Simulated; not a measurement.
# O6Ba2MoCo, PBEsol: a self-consistent calculation at fixed positions

Program: an electronic-structure code (development build), plane waves with its own PAW datasets. The cell is a slab in vacuum. It was generated, and needn't be a real material.

## Input

Lengths are in Å, energies in eV and positions fractional. Keys for the starting density, mixing and convergence are left out.

```yaml
crystal:
  lattice:
    - [5.61061, 0.0, 0.0]
    - [-2.919519, -5.05451, 0.0]
    - [0.0, 0.0, 14.013684]
  atoms:
    - { symbol: O, position: [0.41117, 0.163548, 0.117884] }
    - { symbol: O, position: [0.838071, 0.126461, 0.118821] }
    - { symbol: O, position: [0.97792, 0.454366, 0.268011] }
    - { symbol: O, position: [0.534224, 0.462524, 0.278078] }
    - { symbol: O, position: [0.505075, 0.968385, 0.276011] }
    - { symbol: O, position: [0.863112, 0.615801, 0.133802] }
    - { symbol: Ba, position: [0.381273, 0.623764, 0.118264] }
    - { symbol: Ba, position: [0.008997, 0.9421, 0.27907] }
    - { symbol: Mo, position: [0.691954, 0.313976, 0.204483], spin: 2.0 }
    - { symbol: Co, position: [0.002343, 0.924582, 0.039886], spin: 3.0 }
kpoints:
  mp_grid: { grid: [4, 4, 1], shift: [0.0, 0.0, 0.0] }
magnetization:
  spin_polarized: true
scf:
  occupations: { method: fermi_dirac }
hamiltonian:
  pseudopotentials: { kind: paw }
  xc: pbesol
basis:
  ecutwfc: 420
```

## Result

- Free energy: -25081.4847 eV per cell, -2508.1485 eV per atom (its zero depends on the PAW datasets)
- Energy extrapolated to zero smearing: -25081.3954 eV per cell
- Valence electrons: 87
- k-points at the start of the run: 10
- Spin: collinear
- Total spin moment of the cell: about 3.0 μB

Electrons near each atom are the smooth valence density's integral over a sphere (radii in Å: O 0.95, Ba 1.40, Mo 1.40, Co 1.39). The spheres may overlap, only waves up to 11 Å⁻¹ are summed, and the values aren't ionic charges. The spin moments are the program's own, from other spheres that don't overlap.

| Atom | Electrons | Spin moment, μB |
|---|---|---|
| O 1 | 5.69 | 0.12 |
| O 2 | 5.59 | 0.19 |
| O 3 | 5.87 | 0.02 |
| O 4 | 5.68 | 0.02 |
| O 5 | 5.57 | 0.09 |
| O 6 | 5.77 | 0.08 |
| Ba 7 | 7.39 | 0.00 |
| Ba 8 | 7.37 | 0.00 |
| Mo 9 | 14.85 | 0.00 |
| Co 10 | 16.07 | 2.12 |

Long-wave Fourier components of the smooth valence density, as its integral over the cell times exp(-iG·r), in electrons:

| h k l | d, Å | Re | Im |
|---|---|---|---|
| 0 0 1 | 14.014 | 35.2 | -63.0 |
| 0 0 2 | 7.007 | -19.4 | -31.4 |
| 0 1 0 | 5.054 | 7.87 | -3.13 |
| 1 -1 0 | 4.952 | 4.43 | -16.5 |
| 1 0 0 | 4.858 | 8.78 | 13.1 |
| 0 1 1 | 4.755 | 2.93 | 4.43 |
| 0 1 -1 | 4.755 | 17.4 | 1.16 |
| 0 0 3 | 4.671 | -1.60 | -0.11 |
| 1 -1 1 | 4.669 | -1.84 | -2.64 |
| 1 -1 -1 | 4.669 | 20.7 | -12.3 |
| 1 0 1 | 4.590 | 23.4 | 4.28 |
| 1 0 -1 | 4.590 | -1.18 | 2.42 |
| 0 1 2 | 4.099 | 12.0 | 9.79 |
| 0 1 -2 | 4.099 | 17.8 | 14.2 |

This state isn't known to be the ground state.
